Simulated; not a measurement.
# Lu6Si6Al3, PBEsol: a self-consistent calculation at fixed positions

Program: an electronic-structure code (development build), plane waves with its own PAW datasets. The cell is a slab in vacuum. It was generated, and needn't be a real material.

## Input

Lengths are in Å, energies in eV and positions fractional. Keys for the starting density, mixing and convergence are left out.

```yaml
crystal:
  lattice:
    - [5.337912, 0.0, 0.0]
    - [1.476548, -3.661576, 0.0]
    - [0.0, 0.0, 21.867294]
  atoms:
    - { symbol: Lu, position: [0.781161, 0.83379, 0.046207] }
    - { symbol: Lu, position: [0.171888, 0.213535, 0.238077] }
    - { symbol: Lu, position: [0.617615, 0.440643, 0.466174] }
    - { symbol: Lu, position: [0.566117, 0.46757, 0.161091] }
    - { symbol: Lu, position: [0.017849, 0.753485, 0.368006] }
    - { symbol: Lu, position: [0.433976, 0.072442, 0.577402] }
    - { symbol: Si, position: [0.033706, 0.731985, 0.166634] }
    - { symbol: Si, position: [0.424042, 0.084101, 0.375164] }
    - { symbol: Si, position: [0.814354, 0.387964, 0.576037] }
    - { symbol: Si, position: [0.344797, 0.569229, 0.047054] }
    - { symbol: Si, position: [0.780561, 0.866233, 0.252921] }
    - { symbol: Si, position: [0.153162, 0.126249, 0.454809] }
    - { symbol: Al, position: [0.187089, 0.101857, 0.100173] }
    - { symbol: Al, position: [0.625457, 0.440596, 0.315692] }
    - { symbol: Al, position: [0.965202, 0.769228, 0.522657] }
kpoints:
  mp_grid: { grid: [4, 5, 1], shift: [0.5, 0.0, 0.0] }
magnetization:
  spin_polarized: false
scf:
  occupations: { method: fermi_dirac, width: 0.0164 }
  lower_state_search: "off"
hamiltonian:
  pseudopotentials: { kind: paw }
  xc: pbesol
basis:
  ecutwfc: 420
```

## Result

- Free energy: -92975.9641 eV per cell, -6198.3976 eV per atom (its zero depends on the PAW datasets)
- Energy extrapolated to zero smearing: -92975.9612 eV per cell
- Valence electrons: 183
- k-points at the start of the run: 10
- Spin: not polarised

Electrons near each atom are the smooth valence density's integral over a sphere (radii in Å: Lu 1.40, Si 1.40, Al 1.40). The spheres may overlap, only waves up to 11 Å⁻¹ are summed, and the values aren't ionic charges.

| Atom | Electrons |
|---|---|
| Lu 1 | 22.90 |
| Lu 2 | 23.19 |
| Lu 3 | 23.15 |
| Lu 4 | 23.11 |
| Lu 5 | 23.11 |
| Lu 6 | 22.94 |
| Si 7 | 3.91 |
| Si 8 | 3.66 |
| Si 9 | 3.61 |
| Si 10 | 3.52 |
| Si 11 | 3.73 |
| Si 12 | 3.71 |
| Al 13 | 2.50 |
| Al 14 | 2.28 |
| Al 15 | 2.43 |

Long-wave Fourier components of the smooth valence density, as its integral over the cell times exp(-iG·r), in electrons:

| h k l | d, Å | Re | Im |
|---|---|---|---|
| 0 0 1 | 21.867 | -30.2 | -79.2 |
| 0 0 2 | 10.934 | 23.5 | -28.2 |
| 0 0 3 | 7.289 | -18.2 | -3.79 |
| 0 0 4 | 5.467 | 0.83 | -8.57 |
| 1 0 0 | 4.951 | -16.4 | 12.9 |
| 1 0 1 | 4.828 | 9.76 | -1.37 |
| 1 0 -1 | 4.828 | 12.3 | 29.7 |
| 1 0 2 | 4.510 | -17.3 | 72.6 |
| 1 0 -2 | 4.510 | -29.4 | -3.47 |
| 0 0 5 | 4.373 | 33.6 | -7.35 |
| 1 0 3 | 4.095 | 80.4 | -13.7 |
| 1 0 -3 | 4.095 | 2.45 | 8.31 |
| 1 1 0 | 3.673 | -8.71 | 9.13 |
| 1 0 4 | 3.670 | 1.68 | -7.91 |

This state isn't known to be the ground state.
